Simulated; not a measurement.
# HoClO4Bi2, a composed functional +U: a self-consistent calculation at fixed positions

Program: an electronic-structure code (development build), plane waves with its own PAW datasets. The cell is disordered. It was generated, and needn't be a real material.

## Input

Lengths are in Å, energies in eV and positions fractional. Keys for the starting density, mixing and convergence are left out.

```yaml
crystal:
  lattice:
    - [4.703053, 0.881681, -0.338001]
    - [0.279688, 5.539656, -0.542096]
    - [-1.121121, 0.395194, 5.782866]
  atoms:
    - { symbol: Ho, position: [0.40445, 0.314603, 0.20445] }
    - { symbol: Cl, position: [0.387558, 0.752156, 0.800763] }
    - { symbol: O, position: [0.576106, 0.15732, 0.680817] }
    - { symbol: O, position: [0.845712, 0.414992, 0.880742] }
    - { symbol: O, position: [0.233641, 0.77844, 0.415995] }
    - { symbol: O, position: [0.149947, 0.249025, 0.665923] }
    - { symbol: Bi, position: [0.915918, 0.877542, 0.01252] }
    - { symbol: Bi, position: [0.77307, 0.724967, 0.499621] }
kpoints:
  mp_grid: { grid: [4, 4, 3], shift: [0.5, 0.5, 0.0] }
magnetization:
  spin_polarized: false
scf:
  occupations: { method: fermi_dirac }
hamiltonian:
  pseudopotentials: { kind: paw }
  xc: { exchange: pbe, correlation: pbe }
  hubbard:
    projectors: all-electron-ortho-atomic
    sites: [{ species: Ho, l: f, u: 4.35, j: 0.98 }]
basis:
  ecutwfc: 420
```

## Result

- Free energy: -39447.8873 eV per cell, -4930.9859 eV per atom (its zero depends on the PAW datasets)
- Energy extrapolated to zero smearing: -39447.7561 eV per cell
- Valence electrons: 82
- k-points at the start of the run: 24
- Spin: not polarised

Electrons near each atom are the smooth valence density's integral over a sphere (radii in Å: Ho 1.40, Cl 1.28, O 0.95, Bi 1.40). The spheres may overlap, only waves up to 11 Å⁻¹ are summed, and the values aren't ionic charges.

| Atom | Electrons |
|---|---|
| Ho 1 | 18.71 |
| Cl 2 | 6.23 |
| O 3 | 5.34 |
| O 4 | 5.33 |
| O 5 | 5.50 |
| O 6 | 5.25 |
| Bi 7 | 12.68 |
| Bi 8 | 12.62 |

Eigenvalues of the Hubbard occupation matrices (for one spin):

- Ho 1 4f: 0.04 0.34 0.99 1.00 1.00 1.00 1.00

Long-wave Fourier components of the smooth valence density, as the integral over the cell of the density times exp(-iG·r), in electrons:

| h k l | d, Å | Re | Im |
|---|---|---|---|
| 0 0 1 | 5.726 | 0.95 | -1.79 |
| 0 1 0 | 5.411 | -0.97 | 1.87 |
| 1 0 0 | 4.521 | -4.74 | 0.63 |
| 1 0 -1 | 4.055 | 13.7 | -8.47 |
| 0 1 1 | 3.974 | -3.48 | -2.80 |
| 1 1 0 | 3.961 | -7.13 | 17.9 |
| 0 1 -1 | 3.892 | 6.76 | -11.8 |
| 1 1 -1 | 3.604 | -9.82 | 9.59 |
| 1 0 1 | 3.194 | -4.92 | 8.72 |
| 1 -1 0 | 3.124 | 16.3 | -11.7 |
| 1 1 1 | 2.995 | 24.7 | 5.62 |
| 1 -1 -1 | 2.975 | 12.2 | 13.2 |
| 0 0 2 | 2.863 | -1.21 | -5.12 |
| 1 0 -2 | 2.735 | 22.6 | 10.0 |

This state isn't known to be the ground state. Spin polarisation was switched off, and a magnetic state may lie much lower.
